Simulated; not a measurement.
# Os3ZnN, HSE06: a self-consistent calculation at fixed positions

Program: an electronic-structure code (development build), plane waves with its own PAW datasets. The cell is a known structure type with other elements put in, at an estimated volume. It was generated, and needn't be a real material.

## Input

Lengths are in Å, energies in eV and positions fractional. Keys for the starting density, mixing and convergence are left out.

```yaml
crystal:
  lattice:
    - [3.98077, 0.0, 0.0]
    - [0.0, 3.98077, 0.0]
    - [0.0, 0.0, 3.98077]
  atoms:
    - { symbol: Os, position: [0.0, 0.5, 0.5] }
    - { symbol: Os, position: [0.5, 0.0, 0.5] }
    - { symbol: Os, position: [0.5, 0.5, 0.0] }
    - { symbol: Zn, position: [0.0, 0.0, 0.0] }
    - { symbol: "N", position: [0.5, 0.5, 0.5] }
kpoints:
  mp_grid: { grid: [3, 3, 3], shift: [0, 0, 0] }
magnetization:
  spin_polarized: false
scf:
  occupations: { method: fermi_dirac }
hamiltonian:
  pseudopotentials: { kind: paw }
  xc: hse06
basis:
  ecutwfc: 420
```

## Result

The hybrid ran on the mesh above. Its free energy and density were then corrected to a 5×5×5 mesh, by adding the change that a PBE run showed between the two meshes.

- Free energy: -37857.1898 eV per cell, -7571.4380 eV per atom (its zero depends on the PAW datasets)
- Valence electrons: 65
- k-points at the start of the run: 4
- Spin: not polarised

Electrons near each atom are the smooth valence density's integral over a sphere (radii in Å: Os 1.40, Zn 1.40, N 1.02). The spheres may overlap, only waves up to 11 Å⁻¹ are summed, and the values aren't ionic charges.

| Atom | Electrons |
|---|---|
| Os 1 | 15.29 |
| Os 2 | 15.29 |
| Os 3 | 15.29 |
| Zn 4 | 11.41 |
| N 5 | 5.56 |

Long-wave Fourier components of the smooth valence density, as its integral over the cell times exp(-iG·r), in electrons:

| h k l | d, Å | Re | Im |
|---|---|---|---|
| 0 0 1 | 3.981 | -5.52 | 0.00 |
| 0 1 0 | 3.981 | -5.52 | 0.00 |
| 1 0 0 | 3.981 | -5.52 | 0.00 |
| 0 1 1 | 2.815 | 2.64 | 0.00 |
| 0 1 -1 | 2.815 | 2.64 | 0.00 |
| 1 0 1 | 2.815 | 2.64 | 0.00 |
| 1 0 -1 | 2.815 | 2.64 | 0.00 |
| 1 1 0 | 2.815 | 2.64 | 0.00 |
| 1 -1 0 | 2.815 | 2.64 | 0.00 |
| 1 1 1 | 2.298 | 24.0 | 0.00 |
| 1 1 -1 | 2.298 | 24.0 | 0.00 |
| 1 -1 1 | 2.298 | 24.0 | 0.00 |
| 1 -1 -1 | 2.298 | 24.0 | 0.00 |
| 0 0 2 | 1.990 | 23.6 | 0.00 |

This state isn't known to be the ground state.
